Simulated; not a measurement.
# NaF11Zr2Rh, r2SCAN: a self-consistent calculation at fixed positions

Program: an electronic-structure code (development build), plane waves with its own PAW datasets. The cell is a known structure type with other elements put in, then strained and with its atoms displaced. It was generated, and needn't be a real material.

## Input

Lengths are in Å, energies in eV and positions fractional. Keys for the starting density, mixing and convergence are left out.

```yaml
crystal:
  lattice:
    - [5.869087, -2.012178, 4.899888]
    - [-0.788626, 5.799323, -0.03279]
    - [-2.291974, -2.059987, 4.958551]
  atoms:
    - { symbol: Na, position: [0.007451, 0.026215, 0.009401] }
    - { symbol: F, position: [0.333925, 0.732404, 0.255728] }
    - { symbol: F, position: [0.666189, 0.268305, 0.73155] }
    - { symbol: F, position: [0.498833, 0.505307, 0.505984] }
    - { symbol: F, position: [0.703462, 0.200183, 0.216957] }
    - { symbol: F, position: [0.311166, 0.795861, 0.784348] }
    - { symbol: Zr, position: [0.230943, 0.496885, 0.474272] }
    - { symbol: Zr, position: [0.758742, 0.48593, 0.506062] }
    - { symbol: Rh, position: [0.500681, 0.990709, 0.992695] }
    - { symbol: F, position: [0.006847, 0.329251, 0.322115] }
    - { symbol: F, position: [0.989304, 0.665712, 0.663734] }
    - { symbol: F, position: [0.306118, 0.245552, 0.212372] }
    - { symbol: F, position: [0.683014, 0.777352, 0.798616] }
    - { symbol: F, position: [0.101177, 0.270977, 0.736762] }
    - { symbol: F, position: [0.893318, 0.725474, 0.269515] }
kpoints:
  mp_grid: { grid: [3, 4, 4], shift: [0.0, 0.5, 0.0] }
magnetization:
  spin_polarized: false
scf:
  occupations: { method: gaussian, width: 0.0988 }
  lower_state_search: "off"
hamiltonian:
  pseudopotentials: { kind: paw }
  xc: r2scan
basis:
  ecutwfc: 500
```

## Result

- Free energy: -25218.3916 eV per cell, -1681.2261 eV per atom (its zero depends on the PAW datasets)
- Energy extrapolated to zero smearing: -25218.3664 eV per cell
- Valence electrons: 127
- k-points at the start of the run: 24
- Spin: not polarised

Electrons near each atom are the smooth valence density's integral over a sphere (radii in Å: Na 1.40, F 0.96, Zr 1.40, Rh 1.40). The spheres may overlap, only waves up to 11 Å⁻¹ are summed, and the values aren't ionic charges.

| Atom | Electrons |
|---|---|
| Na 1 | 8.31 |
| F 2 | 6.77 |
| F 3 | 6.78 |
| F 4 | 6.78 |
| F 5 | 6.76 |
| F 6 | 6.74 |
| Zr 7 | 10.41 |
| Zr 8 | 10.35 |
| Rh 9 | 15.79 |
| F 10 | 6.81 |
| F 11 | 6.77 |
| F 12 | 6.81 |
| F 13 | 6.75 |
| F 14 | 6.73 |
| F 15 | 6.73 |

Long-wave Fourier components of the smooth valence density, as its integral over the cell times exp(-iG·r), in electrons:

| h k l | d, Å | Re | Im |
|---|---|---|---|
| 1 0 0 | 7.165 | -4.06 | 0.09 |
| 0 0 1 | 5.398 | -4.46 | -1.03 |
| 0 1 0 | 5.348 | -6.93 | -1.31 |
| 1 -1 0 | 5.030 | -13.1 | 4.13 |
| 1 0 1 | 4.928 | -15.3 | -3.24 |
| 1 -1 1 | 4.630 | -5.38 | 1.86 |
| 0 1 -1 | 4.275 | 54.8 | -1.19 |
| 1 0 -1 | 3.880 | -4.05 | 1.56 |
| 1 1 0 | 3.797 | -6.04 | -2.76 |
| 2 -1 1 | 3.591 | 2.29 | -0.25 |
| 2 0 0 | 3.583 | 3.02 | -0.89 |
| 2 -1 0 | 3.470 | 38.2 | -1.90 |
| 0 1 1 | 3.453 | 33.5 | 1.85 |
| 2 0 1 | 3.391 | 36.4 | 2.27 |

This state isn't known to be the ground state.
